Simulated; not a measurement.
# OsMn3N, a composed functional: a self-consistent calculation at fixed positions

Program: an electronic-structure code (development build), plane waves with its own PAW datasets. The cell is a known structure type with other elements put in, then strained and with its atoms displaced. It was generated, and needn't be a real material.

## Input

Lengths are in Å, energies in eV and positions fractional. Keys for the starting density, mixing and convergence are left out.

```yaml
crystal:
  lattice:
    - [4.013175, -0.016663, 0.038802]
    - [-0.016663, 3.844043, -0.012936]
    - [0.038802, -0.012936, 3.784588]
  atoms:
    - { symbol: Os, position: [0.966524, 0.018471, 0.00512], spin: 2.0 }
    - { symbol: Mn, position: [0.948423, 0.523065, 0.514866], spin: 4.5 }
    - { symbol: Mn, position: [0.467259, 0.020711, 0.531542], spin: 4.5 }
    - { symbol: Mn, position: [0.511348, 0.455778, 0.007168], spin: 4.5 }
    - { symbol: "N", position: [0.456398, 0.527004, 0.511762] }
kpoints:
  mp_grid: { grid: [5, 5, 5], shift: [0, 0, 0] }
magnetization:
  spin_polarized: true
scf:
  occupations: { method: fermi_dirac }
hamiltonian:
  pseudopotentials: { kind: paw }
  xc:
    exchange: pbe
    correlation: pbe
    exx: [{ coeff: 0.279, omega: 1.187 }, { coeff: 0.057 }]
basis:
  ecutwfc: 420
```

## Result

- Free energy: -23463.1290 eV per cell, -4692.6258 eV per atom (its zero depends on the PAW datasets)
- Energy extrapolated to zero smearing: -23463.0915 eV per cell
- Valence electrons: 66
- k-points at the start of the run: 63
- Spin: collinear
- Total spin moment of the cell: about 3.7 μB

Electrons near each atom are the smooth valence density's integral over a sphere (radii in Å: Os 1.40, Mn 1.40, N 1.02). The spheres may overlap, only waves up to 11 Å⁻¹ are summed, and the values aren't ionic charges. The spin moments are the program's own, from other spheres that don't overlap.

| Atom | Electrons | Spin moment, μB |
|---|---|---|
| Os 1 | 14.92 | 0.11 |
| Mn 2 | 14.93 | 3.05 |
| Mn 3 | 15.15 | 2.87 |
| Mn 4 | 15.23 | -2.77 |
| N 5 | 5.24 | -0.03 |

Long-wave Fourier components of the smooth valence density, as its integral over the cell times exp(-iG·r), in electrons:

| h k l | d, Å | Re | Im |
|---|---|---|---|
| 1 0 0 | 4.013 | -4.86 | 3.59 |
| 0 1 0 | 3.844 | -3.96 | -3.74 |
| 0 0 1 | 3.784 | -4.15 | 2.82 |
| 1 -1 0 | 2.787 | 1.89 | -7.08 |
| 1 0 1 | 2.781 | 1.75 | 1.11 |
| 1 1 0 | 2.764 | 1.48 | 0.62 |
| 1 0 -1 | 2.726 | 1.13 | 3.18 |
| 0 1 -1 | 2.706 | 1.92 | -5.27 |
| 0 1 1 | 2.688 | 1.75 | -3.35 |
| 1 -1 1 | 2.264 | 27.5 | 1.91 |
| 1 1 1 | 2.242 | 28.4 | 1.35 |
| 1 -1 -1 | 2.224 | 25.5 | 7.05 |
| 1 1 -1 | 2.223 | 27.5 | 6.85 |
| 2 0 0 | 2.006 | 26.7 | 9.71 |

This state isn't known to be the ground state.
